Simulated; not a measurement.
# Bi4S4Br4, PBE: a self-consistent calculation at fixed positions

Program: an electronic-structure code (development build), plane waves with its own PAW datasets. The cell is a slab in vacuum. It was generated, and needn't be a real material.

## Input

Lengths are in Å, energies in eV and positions fractional. Keys for the starting density, mixing and convergence are left out.

```yaml
crystal:
  lattice:
    - [4.019671, 0.0, 0.0]
    - [-0.366957, -9.654368, 0.0]
    - [0.0, 0.0, 22.46179083]
  atoms:
    - { symbol: Bi, position: [0.194768, 0.13761, 0.40211062] }
    - { symbol: Bi, position: [0.848048, 0.865931, 0.64365086] }
    - { symbol: Bi, position: [0.236707, 0.354345, 0.58842895] }
    - { symbol: Bi, position: [0.784347, 0.621131, 0.4865647] }
    - { symbol: S, position: [0.249096, 0.034113, 0.63547302] }
    - { symbol: S, position: [0.780908, 0.950353, 0.4258509] }
    - { symbol: S, position: [0.200061, 0.475561, 0.45483522] }
    - { symbol: S, position: [0.765794, 0.541239, 0.60353123] }
    - { symbol: Br, position: [0.295498, 0.821683, 0.52437171] }
    - { symbol: Br, position: [0.758974, 0.179255, 0.5471972] }
    - { symbol: Br, position: [0.226045, 0.691838, 0.35634914] }
    - { symbol: Br, position: [0.776944, 0.327444, 0.36815929] }
kpoints:
  mp_grid: { grid: [5, 2, 1], shift: [0.0, 0.0, 0.0] }
magnetization:
  spin_polarized: false
scf:
  occupations: { method: fermi_dirac }
hamiltonian:
  pseudopotentials: { kind: paw }
  xc: pbe
basis:
  ecutwfc: 420
```

## Result

- Free energy: -64326.8783 eV per cell, -5360.5732 eV per atom (its zero depends on the PAW datasets)
- Energy extrapolated to zero smearing: -64326.8095 eV per cell
- Valence electrons: 112
- k-points at the start of the run: 6
- Spin: not polarised

Electrons near each atom are the smooth valence density's integral over a sphere (radii in Å: Bi 1.40, S 1.32, Br 1.40). The spheres may overlap, only waves up to 11 Å⁻¹ are summed, and the values aren't ionic charges.

| Atom | Electrons |
|---|---|
| Bi 1 | 12.69 |
| Bi 2 | 12.80 |
| Bi 3 | 12.67 |
| Bi 4 | 12.77 |
| S 5 | 5.37 |
| S 6 | 5.16 |
| S 7 | 5.33 |
| S 8 | 5.27 |
| Br 9 | 6.06 |
| Br 10 | 6.12 |
| Br 11 | 5.89 |
| Br 12 | 6.10 |

Long-wave Fourier components of the smooth valence density, as its integral over the cell times exp(-iG·r), in electrons:

| h k l | d, Å | Re | Im |
|---|---|---|---|
| 0 0 1 | 22.462 | -90.4 | 5.76 |
| 0 0 2 | 11.231 | 40.2 | -6.85 |
| 0 1 0 | 9.654 | -0.21 | -0.10 |
| 0 1 1 | 8.870 | -2.11 | 4.49 |
| 0 1 -1 | 8.870 | 8.79 | -2.90 |
| 0 0 3 | 7.487 | 7.12 | 2.58 |
| 0 1 2 | 7.321 | -4.24 | -1.76 |
| 0 1 -2 | 7.321 | -15.7 | 0.33 |
| 0 1 3 | 5.917 | 14.4 | -10.8 |
| 0 1 -3 | 5.917 | 14.3 | 3.01 |
| 0 0 4 | 5.615 | -27.9 | 3.44 |
| 0 1 4 | 4.854 | -21.0 | 25.5 |
| 0 1 -4 | 4.854 | -4.90 | 0.87 |
| 0 2 0 | 4.827 | -2.54 | 0.40 |

This state isn't known to be the ground state.
